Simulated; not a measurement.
# Na2Te2F8, r2SCAN with spin-orbit coupling: a self-consistent calculation at fixed positions

Program: an electronic-structure code (development build), plane waves with its own PAW datasets. The cell is a known structure type with other elements put in, at an estimated volume. It was generated, and needn't be a real material.

## Input

Lengths are in Å, energies in eV and positions fractional. Keys for the starting density, mixing and convergence are left out.

```yaml
crystal:
  lattice:
    - [0.0, 5.010479, 0.0]
    - [5.483563, 0.0, 0.0]
    - [-1.724342, 2.50524, -6.013537]
  atoms:
    - { symbol: Na, position: [0.74139, 0.25, 0.0] }
    - { symbol: Na, position: [0.25861, 0.75, 0.0] }
    - { symbol: Te, position: [0.0, 0.5, 0.5] }
    - { symbol: Te, position: [0.5, 0.0, 0.5] }
    - { symbol: F, position: [0.0144, 0.4392, 0.2068] }
    - { symbol: F, position: [0.2212, 0.0608, 0.7932] }
    - { symbol: F, position: [0.9856, 0.5608, 0.7932] }
    - { symbol: F, position: [0.7788, 0.9392, 0.2068] }
    - { symbol: F, position: [0.7476, 0.8255, 0.6056] }
    - { symbol: F, position: [0.3532, 0.6745, 0.3944] }
    - { symbol: F, position: [0.2524, 0.1745, 0.3944] }
    - { symbol: F, position: [0.6468, 0.3255, 0.6056] }
kpoints:
  mp_grid: { grid: [4, 4, 3], shift: [0.0, 0.0, 0.0] }
magnetization:
  noncollinear: true
  spin_orbit: true
scf:
  occupations: { method: fermi_dirac }
hamiltonian:
  pseudopotentials: { kind: paw_fr }
  xc: r2scan
basis:
  ecutwfc: 500
```

## Result

- Free energy: -23414.3573 eV per cell, -1951.1964 eV per atom (its zero depends on the PAW datasets)
- Energy extrapolated to zero smearing: -23414.2973 eV per cell
- Valence electrons: 106
- k-points at the start of the run: 26
- Spin: spinor wavefunctions, with every site's spin moment under 0.01 μB

Electrons near each atom are the smooth valence density's integral over a sphere (radii in Å: Na 1.40, Te 1.40, F 0.96). The spheres may overlap, only waves up to 11 Å⁻¹ are summed, and the values aren't ionic charges.

| Atom | Electrons |
|---|---|
| Na 1 | 8.21 |
| Na 2 | 8.21 |
| Te 3 | 15.06 |
| Te 4 | 15.07 |
| F 5 | 6.83 |
| F 6 | 6.83 |
| F 7 | 6.83 |
| F 8 | 6.83 |
| F 9 | 6.87 |
| F 10 | 6.87 |
| F 11 | 6.87 |
| F 12 | 6.87 |

Long-wave Fourier components of the smooth valence density, as its integral over the cell times exp(-iG·r), in electrons:

| h k l | d, Å | Re | Im |
|---|---|---|---|
| 0 0 1 | 6.013 | -24.4 | 0.00 |
| 1 0 0 | 4.625 | 6.45 | 0.00 |
| 1 0 1 | 4.625 | 6.45 | 0.00 |
| 1 1 0 | 3.675 | -20.1 | 0.00 |
| 1 -1 1 | 3.675 | 20.1 | 0.00 |
| 1 1 1 | 3.307 | 32.7 | 0.00 |
| 1 -1 0 | 3.307 | -32.7 | 0.00 |
| 1 0 -1 | 3.130 | 11.1 | 0.00 |
| 1 0 2 | 3.130 | 11.1 | 0.00 |
| 0 0 2 | 3.007 | 18.3 | 0.00 |
| 1 1 -1 | 2.989 | 24.4 | 0.00 |
| 1 -1 2 | 2.989 | -24.4 | 0.00 |
| 0 2 -1 | 2.703 | -19.7 | 0.00 |
| 0 2 0 | 2.636 | 6.89 | 0.00 |

This state isn't known to be the ground state.
